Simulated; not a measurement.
# Bi2O4Fe2Sr2, HSE06: a self-consistent calculation at fixed positions

Program: an electronic-structure code (development build), plane waves with its own PAW datasets. The cell is a known structure type with other elements put in, at an estimated volume. It was generated, and needn't be a real material.

## Input

Lengths are in Å, energies in eV and positions fractional. Keys for the starting density, mixing and convergence are left out.

```yaml
crystal:
  lattice:
    - [5.443979, 0.0, 0.0]
    - [2.72199, -6.052505, 0.0]
    - [0.0, 0.0, -5.329202]
  atoms:
    - { symbol: Bi, position: [0.0796, 0.8408, 0.75] }
    - { symbol: Bi, position: [0.9204, 0.1592, 0.25] }
    - { symbol: O, position: [0.247, 0.0, 0.0] }
    - { symbol: O, position: [0.753, 0.0, 0.5] }
    - { symbol: O, position: [0.753, 0.0, 0.0] }
    - { symbol: O, position: [0.247, 0.0, 0.5] }
    - { symbol: Fe, position: [0.7456, 0.5088, 0.75] }
    - { symbol: Fe, position: [0.2544, 0.4912, 0.25] }
    - { symbol: Sr, position: [0.3943, 0.2114, 0.75] }
    - { symbol: Sr, position: [0.6057, 0.7886, 0.25] }
kpoints:
  mp_grid: { grid: [3, 2, 2], shift: [0, 0, 0] }
magnetization:
  spin_polarized: false
scf:
  occupations: { method: gaussian, width: 0.153 }
hamiltonian:
  pseudopotentials: { kind: paw }
  xc: hse06
basis:
  ecutwfc: 420
```

## Result

The hybrid ran on the mesh above. Its free energy and density were then corrected to a 4×3×4 mesh, by adding the change that a PBE run showed between the two meshes.

- Free energy: -43111.3131 eV per cell, -4311.1313 eV per atom (its zero depends on the PAW datasets)
- Valence electrons: 106
- k-points at the start of the run: 8
- Spin: not polarised

Electrons near each atom are the smooth valence density's integral over a sphere (radii in Å: Bi 1.40, O 0.95, Fe 1.40, Sr 1.40). The spheres may overlap, only waves up to 11 Å⁻¹ are summed, and the values aren't ionic charges.

| Atom | Electrons |
|---|---|
| Bi 1 | 13.02 |
| Bi 2 | 13.02 |
| O 3 | 5.82 |
| O 4 | 5.82 |
| O 5 | 5.82 |
| O 6 | 5.82 |
| Fe 7 | 15.07 |
| Fe 8 | 15.07 |
| Sr 9 | 8.33 |
| Sr 10 | 8.33 |

Long-wave Fourier components of the smooth valence density, as its integral over the cell times exp(-iG·r), in electrons:

| h k l | d, Å | Re | Im |
|---|---|---|---|
| 0 1 0 | 6.053 | 10.7 | 0.00 |
| 1 0 0 | 4.965 | 8.18 | 0.00 |
| 1 1 0 | 4.965 | 8.18 | 0.00 |
| 0 1 1 | 4.000 | -6.31 | 0.00 |
| 0 1 -1 | 4.000 | 6.31 | 0.00 |
| 1 0 1 | 3.633 | -8.88 | 0.00 |
| 1 0 -1 | 3.633 | 8.88 | 0.00 |
| 1 1 1 | 3.633 | 8.88 | 0.00 |
| 1 1 -1 | 3.633 | -8.88 | 0.00 |
| 1 2 0 | 3.242 | 7.44 | 0.00 |
| 1 -1 0 | 3.242 | 7.44 | 0.00 |
| 0 2 0 | 3.026 | 26.4 | 0.00 |
| 1 2 1 | 2.769 | -44.1 | 0.00 |
| 1 2 -1 | 2.769 | 44.1 | 0.00 |

This state isn't known to be the ground state.
